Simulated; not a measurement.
# PdK2Cl6, PBE: a self-consistent calculation at fixed positions

Program: an electronic-structure code (development build), plane waves with its own PAW datasets. The cell is strained, with displaced atoms. It was generated, and needn't be a real material.

## Input

Lengths are in Å, energies in eV and positions fractional. Keys for the starting density, mixing and convergence are left out.

```yaml
crystal:
  lattice:
    - [-0.054316, 4.941986, 4.866436]
    - [4.857895, -0.057728, 4.869848]
    - [4.821023, 4.908527, -0.020856]
  atoms:
    - { symbol: Pd, position: [0.009857, 0.971385, 0.985405] }
    - { symbol: K, position: [0.240988, 0.289021, 0.263223] }
    - { symbol: K, position: [0.66277, 0.799531, 0.790682] }
    - { symbol: Cl, position: [0.763774, 0.249283, 0.248337] }
    - { symbol: Cl, position: [0.20961, 0.809059, 0.229966] }
    - { symbol: Cl, position: [0.303584, 0.777238, 0.726457] }
    - { symbol: Cl, position: [0.780615, 0.19712, 0.781154] }
    - { symbol: Cl, position: [0.213476, 0.193942, 0.787242] }
    - { symbol: Cl, position: [0.709548, 0.76682, 0.239508] }
kpoints:
  mp_grid: { grid: [3, 3, 3], shift: [0.5, 0.5, 0.0] }
magnetization:
  spin_polarized: false
scf:
  occupations: { method: fermi_dirac }
  lower_state_search: "off"
hamiltonian:
  pseudopotentials: { kind: paw }
  xc: pbe
basis:
  ecutwfc: 420
```

## Result

- Free energy: -16533.8843 eV per cell, -1837.0983 eV per atom (its zero depends on the PAW datasets)
- Energy extrapolated to zero smearing: -16533.8803 eV per cell
- Valence electrons: 78
- k-points at the start of the run: 14
- Spin: not polarised

Electrons near each atom are the smooth valence density's integral over a sphere (radii in Å: Pd 1.40, K 1.40, Cl 1.28). The spheres may overlap, only waves up to 11 Å⁻¹ are summed, and the values aren't ionic charges.

| Atom | Electrons |
|---|---|
| Pd 1 | 17.83 |
| K 2 | 7.79 |
| K 3 | 7.85 |
| Cl 4 | 6.11 |
| Cl 5 | 6.28 |
| Cl 6 | 6.24 |
| Cl 7 | 6.34 |
| Cl 8 | 6.41 |
| Cl 9 | 6.17 |

Long-wave Fourier components of the smooth valence density, as the integral over the cell of the density times exp(-iG·r), in electrons:

| h k l | d, Å | Re | Im |
|---|---|---|---|
| 0 1 0 | 5.694 | 23.4 | 2.82 |
| 1 0 0 | 5.689 | 13.1 | -1.54 |
| 0 0 1 | 5.638 | 19.5 | 0.82 |
| 1 1 1 | 5.606 | 19.7 | 2.74 |
| 1 0 1 | 4.953 | 12.7 | -1.06 |
| 1 1 0 | 4.878 | 12.3 | -5.34 |
| 0 1 1 | 4.866 | 12.5 | 9.84 |
| 1 -1 0 | 3.504 | 14.1 | 4.70 |
| 0 1 -1 | 3.485 | 17.0 | -3.17 |
| 2 1 1 | 3.467 | 14.8 | -4.04 |
| 1 0 -1 | 3.451 | 14.5 | 3.16 |
| 1 1 2 | 3.439 | 14.4 | 3.48 |
| 1 2 1 | 3.439 | 14.6 | -0.91 |
| 1 -1 1 | 2.997 | 7.61 | -2.49 |

This state isn't known to be the ground state.
